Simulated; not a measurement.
# O3CrNd, a composed functional: a self-consistent calculation at fixed positions

Program: an electronic-structure code (development build), plane waves with its own PAW datasets. The cell is a known structure type with other elements put in, at an estimated volume. It was generated, and needn't be a real material.

## Input

Lengths are in Å, energies in eV and positions fractional. Keys for the starting density, mixing and convergence are left out.

```yaml
crystal:
  lattice:
    - [3.825319, 0.0, 0.0]
    - [0.0, 3.825319, 0.0]
    - [0.0, 0.0, 3.825319]
  atoms:
    - { symbol: O, position: [0.5, 0.5, 0.0], spin: 0.0 }
    - { symbol: O, position: [0.0, 0.5, 0.5], spin: 0.0 }
    - { symbol: O, position: [0.5, 0.0, 0.5], spin: 0.0 }
    - { symbol: Cr, position: [0.5, 0.5, 0.5], spin: 3.0 }
    - { symbol: Nd, position: [0.0, 0.0, 0.0], spin: -3.0 }
kpoints:
  mp_grid: { grid: [5, 5, 5], shift: [0, 0, 0] }
magnetization:
  spin_polarized: true
scf:
  occupations: { method: fermi_dirac, width: 0.015 }
hamiltonian:
  pseudopotentials: { kind: paw }
  xc: { exchange: pbe, correlation: pbe, exx: { coeff: 0.273 } }
basis:
  ecutwfc: 420
```

## Result

- Free energy: -12418.5388 eV per cell, -2483.7078 eV per atom (its zero depends on the PAW datasets)
- Energy extrapolated to zero smearing: -12418.5388 eV per cell
- Valence electrons: 46
- k-points at the start of the run: 10
- Spin: collinear
- Total spin moment of the cell: about 0.0 μB

Electrons near each atom are the smooth valence density's integral over a sphere (radii in Å: O 0.95, Cr 1.40, Nd 1.40). The spheres may overlap, only waves up to 11 Å⁻¹ are summed, and the values aren't ionic charges. The spin moments are the program's own, from other spheres that don't overlap.

| Atom | Electrons | Spin moment, μB |
|---|---|---|
| O 1 | 5.81 | 0.05 |
| O 2 | 5.81 | 0.05 |
| O 3 | 5.81 | 0.05 |
| Cr 4 | 14.79 | 2.33 |
| Nd 5 | 11.25 | -2.95 |

Long-wave Fourier components of the smooth valence density, as the integral over the cell of the density times exp(-iG·r), in electrons:

| h k l | d, Å | Re | Im |
|---|---|---|---|
| 0 0 1 | 3.825 | -7.40 | 0.00 |
| 0 1 0 | 3.825 | -7.40 | 0.00 |
| 1 0 0 | 3.825 | -7.40 | 0.00 |
| 0 1 1 | 2.705 | 10.0 | 0.00 |
| 0 1 -1 | 2.705 | 10.0 | 0.00 |
| 1 0 1 | 2.705 | 10.0 | 0.00 |
| 1 0 -1 | 2.705 | 10.0 | 0.00 |
| 1 1 0 | 2.705 | 10.0 | 0.00 |
| 1 -1 0 | 2.705 | 10.0 | 0.00 |
| 1 1 1 | 2.208 | 7.09 | 0.00 |
| 1 1 -1 | 2.208 | 7.09 | 0.00 |
| 1 -1 1 | 2.208 | 7.09 | 0.00 |
| 1 -1 -1 | 2.208 | 7.09 | 0.00 |
| 0 0 2 | 1.913 | 17.6 | 0.00 |

This state isn't known to be the ground state. A hybrid can settle in a wrong state on a partly filled d or f shell, so these values are doubtful.
